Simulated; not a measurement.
# Ag4Cl8Au, r2SCAN: a self-consistent calculation at fixed positions

Program: an electronic-structure code (development build), plane waves with its own PAW datasets. The cell is a crystal's, with a point defect. It was generated, and needn't be a real material.

## Input

Lengths are in Å, energies in eV and positions fractional. Keys for the starting density, mixing and convergence are left out.

```yaml
crystal:
  lattice:
    - [6.311503, -0.014397, 0.007725]
    - [-0.015691, 6.890027, -0.030717]
    - [0.008852, -0.032295, 7.235766]
  atoms:
    - { symbol: Ag, position: [0.993555, 0.996729, 0.972253] }
    - { symbol: Ag, position: [0.53101, 0.993231, 0.504231] }
    - { symbol: Ag, position: [0.53941, 0.505765, 0.007191] }
    - { symbol: Ag, position: [0.027724, 0.492496, 0.518327] }
    - { symbol: Cl, position: [0.195751, 0.211518, 0.343157] }
    - { symbol: Cl, position: [0.311839, 0.79687, 0.849588] }
    - { symbol: Cl, position: [0.690634, 0.321389, 0.636215] }
    - { symbol: Cl, position: [0.833856, 0.719153, 0.113664] }
    - { symbol: Cl, position: [0.831541, 0.823814, 0.616264] }
    - { symbol: Cl, position: [0.667945, 0.200804, 0.128452] }
    - { symbol: Cl, position: [0.349141, 0.702084, 0.390566] }
    - { symbol: Cl, position: [0.198162, 0.314816, 0.869605] }
    - { symbol: Au, position: [0.113313, 0.03578, 0.633063] }
kpoints:
  mp_grid: { grid: [3, 3, 3], shift: [0.0, 0.0, 0.5] }
magnetization:
  spin_polarized: false
scf:
  occupations: { method: fermi_dirac }
  lower_state_search: "off"
hamiltonian:
  pseudopotentials: { kind: paw }
  xc: r2scan
basis:
  ecutwfc: 500
```

## Result

- Free energy: -52252.3627 eV per cell, -4019.4125 eV per atom (its zero depends on the PAW datasets)
- Energy extrapolated to zero smearing: -52252.2135 eV per cell
- Valence electrons: 151
- k-points at the start of the run: 14
- Spin: not polarised

Electrons near each atom are the smooth valence density's integral over a sphere (radii in Å: Ag 1.40, Cl 1.28, Au 1.40). The spheres may overlap, only waves up to 11 Å⁻¹ are summed, and the values aren't ionic charges.

| Atom | Electrons |
|---|---|
| Ag 1 | 17.97 |
| Ag 2 | 17.94 |
| Ag 3 | 17.83 |
| Ag 4 | 17.83 |
| Cl 5 | 6.18 |
| Cl 6 | 6.16 |
| Cl 7 | 6.16 |
| Cl 8 | 6.20 |
| Cl 9 | 6.32 |
| Cl 10 | 6.16 |
| Cl 11 | 6.17 |
| Cl 12 | 6.16 |
| Au 13 | 17.88 |

Long-wave Fourier components of the smooth valence density, as its integral over the cell times exp(-iG·r), in electrons:

| h k l | d, Å | Re | Im |
|---|---|---|---|
| 0 0 1 | 7.236 | -11.7 | 18.2 |
| 0 1 0 | 6.890 | 16.4 | -2.67 |
| 1 0 0 | 6.311 | 12.2 | -6.23 |
| 0 1 -1 | 5.012 | -11.6 | -10.5 |
| 0 1 1 | 4.968 | -9.08 | 14.3 |
| 1 0 1 | 4.762 | 1.56 | 24.7 |
| 1 0 -1 | 4.751 | -14.6 | -3.22 |
| 1 -1 0 | 4.665 | 14.9 | -2.96 |
| 1 1 0 | 4.643 | 9.10 | -9.27 |
| 1 -1 1 | 3.934 | 50.6 | 1.08 |
| 1 1 -1 | 3.915 | 39.0 | -6.04 |
| 1 -1 -1 | 3.906 | 41.8 | -13.9 |
| 1 1 1 | 3.900 | 54.9 | 10.7 |
| 0 0 2 | 3.618 | 51.6 | -14.2 |

This state isn't known to be the ground state.
